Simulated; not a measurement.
# Rb2Br2, Hartree-Fock: a self-consistent calculation at fixed positions

Program: an electronic-structure code (development build), plane waves with its own PAW datasets. The cell is strained, with displaced atoms. It was generated, and needn't be a real material.

## Input

Lengths are in Å, energies in eV and positions fractional. Keys for the starting density, mixing and convergence are left out.

```yaml
crystal:
  lattice:
    - [-3.545801, 7.021877, 3.465282]
    - [3.484822, -0.022102, 3.448506]
    - [3.480874, 3.487551, -0.018153]
  atoms:
    - { symbol: Rb, position: [0.98932, 0.970025, 0.02534] }
    - { symbol: Rb, position: [0.476482, 0.519662, 0.018364] }
    - { symbol: Br, position: [0.26287, 0.742758, 0.495867] }
    - { symbol: Br, position: [0.759248, 0.247668, 0.488916] }
kpoints:
  mp_grid: { grid: [1, 3, 3], shift: [0, 0, 0] }
magnetization:
  spin_polarized: false
scf:
  occupations: { method: gaussian, width: 0.0137 }
hamiltonian:
  pseudopotentials: { kind: paw }
  xc: hf
basis:
  ecutwfc: 420
```

## Result

The hybrid ran on the mesh above. Its free energy and density were then corrected to a 3×4×5 mesh, by adding the change that a PBE run showed between the two meshes.

- Free energy: -11950.4165 eV per cell, -2987.6041 eV per atom (its zero depends on the PAW datasets)
- Valence electrons: 32
- k-points at the start of the run: 5
- Spin: not polarised

Electrons near each atom are the smooth valence density's integral over a sphere (radii in Å: Rb 1.40, Br 1.40). The spheres may overlap, only waves up to 11 Å⁻¹ are summed, and the values aren't ionic charges.

| Atom | Electrons |
|---|---|
| Rb 1 | 7.45 |
| Rb 2 | 7.45 |
| Br 3 | 6.16 |
| Br 4 | 6.15 |

Long-wave Fourier components of the smooth valence density, as its integral over the cell times exp(-iG·r), in electrons:

| h k l | d, Å | Re | Im |
|---|---|---|---|
| 1 0 0 | 8.095 | -0.08 | -0.59 |
| 1 0 1 | 4.216 | 0.29 | -0.72 |
| 0 1 1 | 4.194 | 0.10 | 1.52 |
| 0 1 0 | 4.182 | -0.20 | 1.78 |
| 2 0 0 | 4.047 | 2.08 | 3.63 |
| 1 -1 0 | 4.034 | 2.09 | 1.71 |
| 0 0 1 | 4.029 | 2.19 | -1.96 |
| 1 1 1 | 4.000 | 2.25 | -0.05 |
| 2 0 1 | 3.505 | 17.4 | 0.07 |
| 1 -1 -1 | 3.498 | 17.0 | 0.93 |
| 1 1 0 | 3.462 | 17.1 | 1.06 |
| 2 -1 0 | 3.224 | 0.63 | -2.15 |
| 1 0 -1 | 3.203 | -0.03 | -0.15 |
| 2 1 1 | 3.184 | 0.13 | 0.47 |

This state isn't known to be the ground state.
